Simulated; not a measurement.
# Sc2Cd6, a composed functional: a self-consistent calculation at fixed positions

Program: an electronic-structure code (development build), plane waves with its own PAW datasets. The cell is strained, with displaced atoms. It was generated, and needn't be a real material.

## Input

Lengths are in Å, energies in eV and positions fractional. Keys for the starting density, mixing and convergence are left out.

```yaml
crystal:
  lattice:
    - [3.198493, 5.499491, -0.057687]
    - [-3.219213, 5.511453, 0.010925]
    - [-0.052602, -0.020699, 4.903134]
  atoms:
    - { symbol: Sc, position: [0.357792, 0.319569, 0.246143] }
    - { symbol: Sc, position: [0.651629, 0.605206, 0.748223] }
    - { symbol: Cd, position: [0.786065, 0.894541, 0.252186] }
    - { symbol: Cd, position: [0.097102, 0.726123, 0.731554] }
    - { symbol: Cd, position: [0.328094, 0.844568, 0.302805] }
    - { symbol: Cd, position: [0.208056, 0.158593, 0.726472] }
    - { symbol: Cd, position: [0.859791, 0.342431, 0.304247] }
    - { symbol: Cd, position: [0.657481, 0.184641, 0.818002] }
kpoints:
  mp_grid: { grid: [2, 2, 3], shift: [0, 0, 0] }
magnetization:
  spin_polarized: false
scf:
  occupations: { method: fermi_dirac }
hamiltonian:
  pseudopotentials: { kind: paw }
  xc: { exchange: pbesol, correlation: pbesol, exx: { coeff: 0.299 } }
basis:
  ecutwfc: 420
```

## Result

The hybrid ran on the mesh above. Its free energy and density were then corrected to a 3×3×4 mesh, by adding the change that a PBEsol run showed between the two meshes.

- Free energy: -53509.1013 eV per cell, -6688.6377 eV per atom (its zero depends on the PAW datasets)
- Valence electrons: 142
- k-points at the start of the run: 8
- Spin: not polarised

Electrons near each atom are the smooth valence density's integral over a sphere (radii in Å: Sc 1.40, Cd 1.40). The spheres may overlap, only waves up to 11 Å⁻¹ are summed, and the values aren't ionic charges.

| Atom | Electrons |
|---|---|
| Sc 1 | 9.40 |
| Sc 2 | 9.42 |
| Cd 3 | 18.86 |
| Cd 4 | 18.77 |
| Cd 5 | 18.85 |
| Cd 6 | 18.86 |
| Cd 7 | 18.87 |
| Cd 8 | 18.98 |

Long-wave Fourier components of the smooth valence density, as its integral over the cell times exp(-iG·r), in electrons:

| h k l | d, Å | Re | Im |
|---|---|---|---|
| 0 1 0 | 5.553 | 17.1 | -5.47 |
| 1 0 0 | 5.535 | 5.27 | 3.16 |
| 1 1 0 | 5.505 | 7.29 | 0.07 |
| 0 0 1 | 4.902 | -8.76 | 0.12 |
| 1 0 -1 | 3.712 | -19.8 | 5.19 |
| 0 1 1 | 3.701 | 10.1 | -9.34 |
| 1 1 -1 | 3.677 | 13.1 | 12.1 |
| 0 1 -1 | 3.649 | -7.17 | -2.42 |
| 1 1 1 | 3.646 | -12.4 | 17.2 |
| 1 0 1 | 3.629 | 6.70 | 11.6 |
| 1 -1 0 | 3.208 | -14.7 | -11.4 |
| 1 2 0 | 3.191 | -14.8 | 18.1 |
| 2 1 0 | 3.180 | -17.2 | 6.96 |
| 0 2 0 | 2.777 | -35.0 | 10.1 |

This state isn't known to be the ground state.
